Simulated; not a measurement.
# BeH, ωPBEh: a self-consistent calculation at fixed positions

Program: an electronic-structure code (development build), plane waves with its own PAW datasets. The cell is a known structure type with other elements put in, at an estimated volume. It was generated, and needn't be a real material.

## Input

Lengths are in Å, energies in eV and positions fractional. Keys for the starting density, mixing and convergence are left out.

```yaml
crystal:
  lattice:
    - [0.0, 2.098582, 2.098582]
    - [2.098582, 0.0, 2.098582]
    - [2.098582, 2.098582, 0.0]
  atoms:
    - { symbol: Be, position: [0.0, 0.0, 0.0] }
    - { symbol: H, position: [0.5, 0.5, 0.5] }
kpoints:
  mp_grid: { grid: [5, 5, 5], shift: [0, 0, 0] }
magnetization:
  spin_polarized: false
scf:
  occupations: { method: fermi_dirac }
hamiltonian:
  pseudopotentials: { kind: paw }
  xc: wpbeh
basis:
  ecutwfc: 420
```

## Result

The hybrid ran on the mesh above. Its free energy and density were then corrected to a 7×7×7 mesh, by adding the change that a PBE run showed between the two meshes.

- Free energy: -106.7814 eV per cell, -53.3907 eV per atom (its zero depends on the PAW datasets)
- Valence electrons: 3
- k-points at the start of the run: 10
- Spin: not polarised

Electrons near each atom are the smooth valence density's integral over a sphere (radii in Å: Be 1.31, H 0.66). The spheres may overlap, only waves up to 11 Å⁻¹ are summed, and the values aren't ionic charges.

| Atom | Electrons |
|---|---|
| Be 1 | 1.32 |
| H 2 | 0.55 |

Long-wave Fourier components of the smooth valence density, as its integral over the cell times exp(-iG·r), in electrons:

| h k l | d, Å | Re | Im |
|---|---|---|---|
| 0 0 1 | 2.423 | -0.38 | 0.00 |
| 0 1 0 | 2.423 | -0.38 | 0.00 |
| 1 0 0 | 2.423 | -0.38 | 0.00 |
| 1 1 1 | 2.423 | -0.38 | 0.00 |
| 0 1 1 | 2.099 | 0.41 | 0.00 |
| 1 0 1 | 2.099 | 0.41 | 0.00 |
| 1 1 0 | 2.099 | 0.41 | 0.00 |
| 0 1 -1 | 1.484 | 0.15 | 0.00 |
| 1 0 -1 | 1.484 | 0.15 | 0.00 |
| 1 1 2 | 1.484 | 0.15 | 0.00 |
| 1 2 1 | 1.484 | 0.15 | 0.00 |
| 1 -1 0 | 1.484 | 0.15 | 0.00 |
| 2 1 1 | 1.484 | 0.15 | 0.00 |
| 0 1 2 | 1.266 | -0.15 | 0.00 |

This state isn't known to be the ground state.
